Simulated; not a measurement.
# Pb2S, r2SCAN: a self-consistent calculation at fixed positions

Program: an electronic-structure code (development build), plane waves with its own PAW datasets. The cell is a known structure type with other elements put in, at an estimated volume. It was generated, and needn't be a real material.

## Input

Lengths are in Å, energies in eV and positions fractional. Keys for the starting density, mixing and convergence are left out.

```yaml
crystal:
  lattice:
    - [0.0, 3.582076, 3.582076]
    - [3.582076, 0.0, 3.582076]
    - [3.582076, 3.582076, 0.0]
  atoms:
    - { symbol: Pb, position: [0.25, 0.25, 0.25] }
    - { symbol: Pb, position: [0.75, 0.75, 0.75] }
    - { symbol: S, position: [0.0, 0.0, 0.0] }
kpoints:
  mp_grid: { grid: [4, 4, 4], shift: [0.0, 0.0, 0.0] }
magnetization:
  spin_polarized: false
scf:
  occupations: { method: fermi_dirac }
  lower_state_search: "off"
hamiltonian:
  pseudopotentials: { kind: paw }
  xc: r2scan
basis:
  ecutwfc: 500
```

## Result

- Free energy: -24747.3194 eV per cell, -8249.1065 eV per atom (its zero depends on the PAW datasets)
- Energy extrapolated to zero smearing: -24747.2797 eV per cell
- Valence electrons: 34
- k-points at the start of the run: 8
- Spin: not polarised

Electrons near each atom are the smooth valence density's integral over a sphere (radii in Å: Pb 1.40, S 1.32). The spheres may overlap, only waves up to 11 Å⁻¹ are summed, and the values aren't ionic charges.

| Atom | Electrons |
|---|---|
| Pb 1 | 11.88 |
| Pb 2 | 11.88 |
| S 3 | 5.15 |

Long-wave Fourier components of the smooth valence density, as its integral over the cell times exp(-iG·r), in electrons:

| h k l | d, Å | Re | Im |
|---|---|---|---|
| 0 1 0 | 4.136 | 3.95 | 0.00 |
| 1 0 0 | 4.136 | 3.95 | 0.00 |
| 1 1 1 | 4.136 | 3.95 | 0.00 |
| 0 0 1 | 4.136 | 3.95 | 0.00 |
| 0 1 1 | 3.582 | -14.1 | 0.00 |
| 1 0 1 | 3.582 | -14.1 | 0.00 |
| 1 1 0 | 3.582 | -14.1 | 0.00 |
| 1 2 1 | 2.533 | 14.1 | 0.00 |
| 2 1 1 | 2.533 | 14.1 | 0.00 |
| 0 1 -1 | 2.533 | 14.1 | 0.00 |
| 1 0 -1 | 2.533 | 14.1 | 0.00 |
| 1 1 2 | 2.533 | 14.1 | 0.00 |
| 1 -1 0 | 2.533 | 14.1 | 0.00 |
| 2 2 1 | 2.160 | 1.03 | 0.00 |

This state isn't known to be the ground state.
